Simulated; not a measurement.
# Se4Na4K4, a composed functional: a self-consistent calculation at fixed positions

Program: an electronic-structure code (development build), plane waves with its own PAW datasets. The cell matches entry 7222980 of the Crystallography Open Database, at 0.977 times its volume per atom.

## Input

Lengths are in Å, energies in eV and positions fractional. Keys for the starting density, mixing and convergence are left out.

```yaml
crystal:
  lattice:
    - [7.99933505, 0.0, 0.0]
    - [0.0, 4.77896527, 0.0]
    - [0.0, 0.0, 8.58269224]
  atoms:
    - { symbol: Se, position: [0.2214, 0.25, 0.3956] }
    - { symbol: Se, position: [0.2786, 0.75, 0.8956] }
    - { symbol: Se, position: [0.7214, 0.25, 0.1044] }
    - { symbol: Se, position: [0.7786, 0.75, 0.6044] }
    - { symbol: Na, position: [0.353, 0.25, 0.0757] }
    - { symbol: Na, position: [0.147, 0.75, 0.5757] }
    - { symbol: Na, position: [0.853, 0.25, 0.4243] }
    - { symbol: Na, position: [0.647, 0.75, 0.9243] }
    - { symbol: K, position: [0.4867, 0.25, 0.6847] }
    - { symbol: K, position: [0.0133, 0.75, 0.1847] }
    - { symbol: K, position: [0.9867, 0.25, 0.8153] }
    - { symbol: K, position: [0.5133, 0.75, 0.3153] }
kpoints:
  mp_grid: { grid: [3, 4, 2], shift: [0.0, 0.0, 0.0] }
magnetization:
  spin_polarized: false
scf:
  occupations: { method: fermi_dirac }
hamiltonian:
  pseudopotentials: { kind: paw }
  xc:
    exchange: { pbe: { weight: 1.0, kappa: 0.583, mu: 0.2564 } }
    correlation: lda
basis:
  ecutwfc: 420
```

## Result

- Free energy: -34350.8170 eV per cell, -2862.5681 eV per atom (its zero depends on the PAW datasets)
- Energy extrapolated to zero smearing: -34350.8170 eV per cell
- Valence electrons: 136
- k-points at the start of the run: 12
- Spin: not polarised

Electrons near each atom are the smooth valence density's integral over a sphere (radii in Å: Se 1.40, Na 1.40, K 1.40). The spheres may overlap, only waves up to 11 Å⁻¹ are summed, and the values aren't ionic charges.

| Atom | Electrons |
|---|---|
| Se 1 | 15.08 |
| Se 2 | 15.08 |
| Se 3 | 15.08 |
| Se 4 | 15.08 |
| Na 5 | 8.30 |
| Na 6 | 8.30 |
| Na 7 | 8.30 |
| Na 8 | 8.30 |
| K 9 | 7.84 |
| K 10 | 7.84 |
| K 11 | 7.84 |
| K 12 | 7.84 |

Long-wave Fourier components of the smooth valence density, as the integral over the cell of the density times exp(-iG·r), in electrons:

| h k l | d, Å | Re | Im |
|---|---|---|---|
| 1 0 1 | 5.852 | -13.8 | 0.00 |
| 1 0 -1 | 5.852 | -13.8 | 0.00 |
| 0 0 2 | 4.291 | 13.3 | 0.00 |
| 0 1 1 | 4.175 | -22.4 | 0.00 |
| 0 1 -1 | 4.175 | 22.4 | 0.00 |
| 2 0 0 | 4.000 | -31.8 | 0.00 |
| 1 0 2 | 3.782 | 27.7 | 0.00 |
| 1 0 -2 | 3.782 | -27.7 | 0.00 |
| 1 1 1 | 3.701 | 19.3 | 0.00 |
| 1 1 -1 | 3.701 | 19.3 | 0.00 |
| 1 -1 1 | 3.701 | -19.3 | 0.00 |
| 1 -1 -1 | 3.701 | -19.3 | 0.00 |
| 2 0 1 | 3.625 | -1.60 | 0.00 |
| 2 0 -1 | 3.625 | 1.60 | 0.00 |

This state isn't known to be the ground state.
